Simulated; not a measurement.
# Pb4Br4F4, PBE: a self-consistent calculation at fixed positions

Program: an electronic-structure code (development build), plane waves with its own PAW datasets. The cell is a slab in vacuum. It was generated, and needn't be a real material.

## Input

Lengths are in Å, energies in eV and positions fractional. Keys for the starting density, mixing and convergence are left out.

```yaml
crystal:
  lattice:
    - [7.611979, 0.0, 0.0]
    - [-0.0759, -4.117504, 0.0]
    - [0.0, 0.0, 17.119517]
  atoms:
    - { symbol: Pb, position: [0.195905, 0.002509, 0.062857] }
    - { symbol: Pb, position: [0.201058, 0.956949, 0.302083] }
    - { symbol: Pb, position: [0.80852, 0.47427, 0.17882] }
    - { symbol: Pb, position: [0.823458, 0.446448, 0.422011] }
    - { symbol: Br, position: [0.645486, 0.984656, 0.063609] }
    - { symbol: Br, position: [0.656694, 0.943065, 0.304263] }
    - { symbol: Br, position: [0.349396, 0.483316, 0.187832] }
    - { symbol: Br, position: [0.358898, 0.446721, 0.41876] }
    - { symbol: F, position: [0.005893, 0.511868, 0.060762] }
    - { symbol: F, position: [0.003641, 0.475761, 0.302487] }
    - { symbol: F, position: [0.00422, 0.991428, 0.181773] }
    - { symbol: F, position: [0.008932, 0.926508, 0.421669] }
kpoints:
  mp_grid: { grid: [3, 5, 1], shift: [0.5, 0.5, 0.0] }
magnetization:
  spin_polarized: false
scf:
  occupations: { method: fermi_dirac }
  lower_state_search: "off"
hamiltonian:
  pseudopotentials: { kind: paw }
  xc: pbe
basis:
  ecutwfc: 420
```

## Result

- Free energy: -61998.9934 eV per cell, -5166.5828 eV per atom (its zero depends on the PAW datasets)
- Energy extrapolated to zero smearing: -61998.9933 eV per cell
- Valence electrons: 112
- k-points at the start of the run: 8
- Spin: not polarised

Electrons near each atom are the smooth valence density's integral over a sphere (radii in Å: Pb 1.40, Br 1.40, F 0.96). The spheres may overlap, only waves up to 11 Å⁻¹ are summed, and the values aren't ionic charges.

| Atom | Electrons |
|---|---|
| Pb 1 | 11.70 |
| Pb 2 | 11.79 |
| Pb 3 | 11.76 |
| Pb 4 | 11.71 |
| Br 5 | 6.04 |
| Br 6 | 6.06 |
| Br 7 | 6.08 |
| Br 8 | 6.04 |
| F 9 | 6.65 |
| F 10 | 6.68 |
| F 11 | 6.67 |
| F 12 | 6.65 |

Long-wave Fourier components of the smooth valence density, as the integral over the cell of the density times exp(-iG·r), in electrons:

| h k l | d, Å | Re | Im |
|---|---|---|---|
| 0 0 1 | 17.119 | 3.66 | -74.4 |
| 0 0 2 | 8.560 | -4.79 | -0.23 |
| 1 0 0 | 7.611 | 30.1 | -1.56 |
| 1 0 1 | 6.954 | -0.50 | -25.9 |
| 1 0 -1 | 6.954 | 1.20 | 14.0 |
| 0 0 3 | 5.707 | 4.24 | -25.8 |
| 1 0 2 | 5.688 | -0.85 | 0.54 |
| 1 0 -2 | 5.688 | -0.23 | 0.18 |
| 1 0 3 | 4.566 | 2.60 | -21.5 |
| 1 0 -3 | 4.566 | -1.75 | -4.54 |
| 0 0 4 | 4.280 | -6.09 | -1.38 |
| 0 1 0 | 4.117 | -0.28 | 0.39 |
| 0 1 1 | 4.003 | 8.79 | 1.18 |
| 0 1 -1 | 4.003 | 7.09 | -0.14 |

This state isn't known to be the ground state.
